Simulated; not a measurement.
# Bi8O24Al8, PBE: a self-consistent calculation at fixed positions

Program: an electronic-structure code (development build), plane waves with its own PAW datasets. The cell is a slab in vacuum. It was generated, and needn't be a real material.

## Input

Lengths are in Å, energies in eV and positions fractional. Keys for the starting density, mixing and convergence are left out.

```yaml
crystal:
  lattice:
    - [5.387701, 0.0, 0.0]
    - [-0.054652, 7.699085, 0.0]
    - [0.0, 0.0, 21.132871]
  atoms:
    - { symbol: Bi, position: [0.409406, 0.588278, 0.10791] }
    - { symbol: Bi, position: [0.925668, 0.091337, 0.235479] }
    - { symbol: Bi, position: [0.437369, 0.599498, 0.370414] }
    - { symbol: Bi, position: [0.925527, 0.113623, 0.500426] }
    - { symbol: Bi, position: [0.433682, 0.069871, 0.112509] }
    - { symbol: Bi, position: [0.913266, 0.59398, 0.241849] }
    - { symbol: Bi, position: [0.42494, 0.101398, 0.368733] }
    - { symbol: Bi, position: [0.937143, 0.606518, 0.49909] }
    - { symbol: O, position: [0.662589, 0.76624, 0.02646] }
    - { symbol: O, position: [0.16523, 0.278694, 0.156259] }
    - { symbol: O, position: [0.651696, 0.796568, 0.287148] }
    - { symbol: O, position: [0.169333, 0.287238, 0.419336] }
    - { symbol: O, position: [0.955283, 0.551297, 0.086573] }
    - { symbol: O, position: [0.456363, 0.059881, 0.219624] }
    - { symbol: O, position: [0.959368, 0.564647, 0.346043] }
    - { symbol: O, position: [0.464434, 0.06342, 0.474701] }
    - { symbol: O, position: [0.131611, 0.802046, 0.019309] }
    - { symbol: O, position: [0.647082, 0.300913, 0.149699] }
    - { symbol: O, position: [0.158884, 0.822928, 0.281999] }
    - { symbol: O, position: [0.647495, 0.319387, 0.409946] }
    - { symbol: O, position: [0.901143, 0.046123, 0.087543] }
    - { symbol: O, position: [0.399218, 0.549057, 0.220285] }
    - { symbol: O, position: [0.908322, 0.065577, 0.345325] }
    - { symbol: O, position: [0.39692, 0.577077, 0.474456] }
    - { symbol: O, position: [0.705705, 0.295578, 0.023472] }
    - { symbol: O, position: [0.215157, 0.804369, 0.152708] }
    - { symbol: O, position: [0.679641, 0.309995, 0.278675] }
    - { symbol: O, position: [0.194154, 0.830309, 0.410471] }
    - { symbol: O, position: [0.188451, 0.281567, 0.027984] }
    - { symbol: O, position: [0.675072, 0.77869, 0.154067] }
    - { symbol: O, position: [0.184529, 0.287361, 0.290716] }
    - { symbol: O, position: [0.691392, 0.801642, 0.417323] }
    - { symbol: Al, position: [0.911843, 0.293002, 0.093991] }
    - { symbol: Al, position: [0.434149, 0.811328, 0.22795] }
    - { symbol: Al, position: [0.945537, 0.324297, 0.356343] }
    - { symbol: Al, position: [0.412928, 0.835079, 0.491822] }
    - { symbol: Al, position: [0.912375, 0.808196, 0.094543] }
    - { symbol: Al, position: [0.448175, 0.315567, 0.224965] }
    - { symbol: Al, position: [0.913366, 0.826684, 0.35782] }
    - { symbol: Al, position: [0.437661, 0.327547, 0.485368] }
kpoints:
  mp_grid: { grid: [4, 3, 1], shift: [0.0, 0.0, 0.0] }
magnetization:
  spin_polarized: false
scf:
  occupations: { method: fermi_dirac }
  lower_state_search: "off"
hamiltonian:
  pseudopotentials: { kind: paw }
  xc: pbe
basis:
  ecutwfc: 420
```

## Result

- Free energy: -117087.5230 eV per cell, -2927.1881 eV per atom (its zero depends on the PAW datasets)
- Energy extrapolated to zero smearing: -117087.1742 eV per cell
- Valence electrons: 288
- k-points at the start of the run: 7
- Spin: not polarised

Electrons near each atom are the smooth valence density's integral over a sphere (radii in Å: Bi 1.40, O 0.95, Al 1.40). The spheres may overlap, only waves up to 11 Å⁻¹ are summed, and the values aren't ionic charges.

| Atom | Electrons |
|---|---|
| Bi 1 | 12.61 |
| Bi 2 | 12.59 |
| Bi 3 | 12.64 |
| Bi 4 | 12.58 |
| Bi 5 | 12.62 |
| Bi 6 | 12.62 |
| Bi 7 | 12.67 |
| Bi 8 | 12.59 |
| O 9 | 5.33 |
| O 10 | 5.69 |
| O 11 | 5.80 |
| O 12 | 5.76 |
| O 13 | 5.55 |
| O 14 | 5.76 |
| O 15 | 5.76 |
| O 16 | 5.74 |
| O 17 | 5.28 |
| O 18 | 5.78 |
| O 19 | 5.72 |
| O 20 | 5.74 |
| O 21 | 5.66 |
| O 22 | 5.75 |
| O 23 | 5.75 |
| O 24 | 5.71 |
| O 25 | 5.33 |
| O 26 | 5.74 |
| O 27 | 5.79 |
| O 28 | 5.71 |
| O 29 | 5.29 |
| O 30 | 5.77 |
| O 31 | 5.73 |
| O 32 | 5.75 |
| Al 33 | 3.71 |
| Al 34 | 3.90 |
| Al 35 | 3.55 |
| Al 36 | 2.56 |
| Al 37 | 3.61 |
| Al 38 | 4.13 |
| Al 39 | 3.78 |
| Al 40 | 2.56 |

Long-wave Fourier components of the smooth valence density, as its integral over the cell times exp(-iG·r), in electrons:

| h k l | d, Å | Re | Im |
|---|---|---|---|
| 0 0 1 | 21.133 | -22.7 | -172 |
| 0 0 2 | 10.566 | 10.1 | -2.20 |
| 0 1 0 | 7.699 | 2.20 | 0.39 |
| 0 1 1 | 7.234 | -0.16 | -0.68 |
| 0 1 -1 | 7.234 | 0.11 | 3.19 |
| 0 0 3 | 7.044 | -19.5 | -46.7 |
| 0 1 2 | 6.223 | -0.76 | 0.14 |
| 0 1 -2 | 6.223 | -1.66 | 1.77 |
| 1 0 0 | 5.388 | -1.37 | 0.03 |
| 0 0 4 | 5.283 | 7.18 | -4.40 |
| 1 0 1 | 5.221 | -9.13 | 4.88 |
| 1 0 -1 | 5.221 | -4.50 | -10.1 |
| 0 1 3 | 5.197 | -0.88 | 0.74 |
| 0 1 -3 | 5.197 | -2.82 | 0.90 |

This state isn't known to be the ground state.
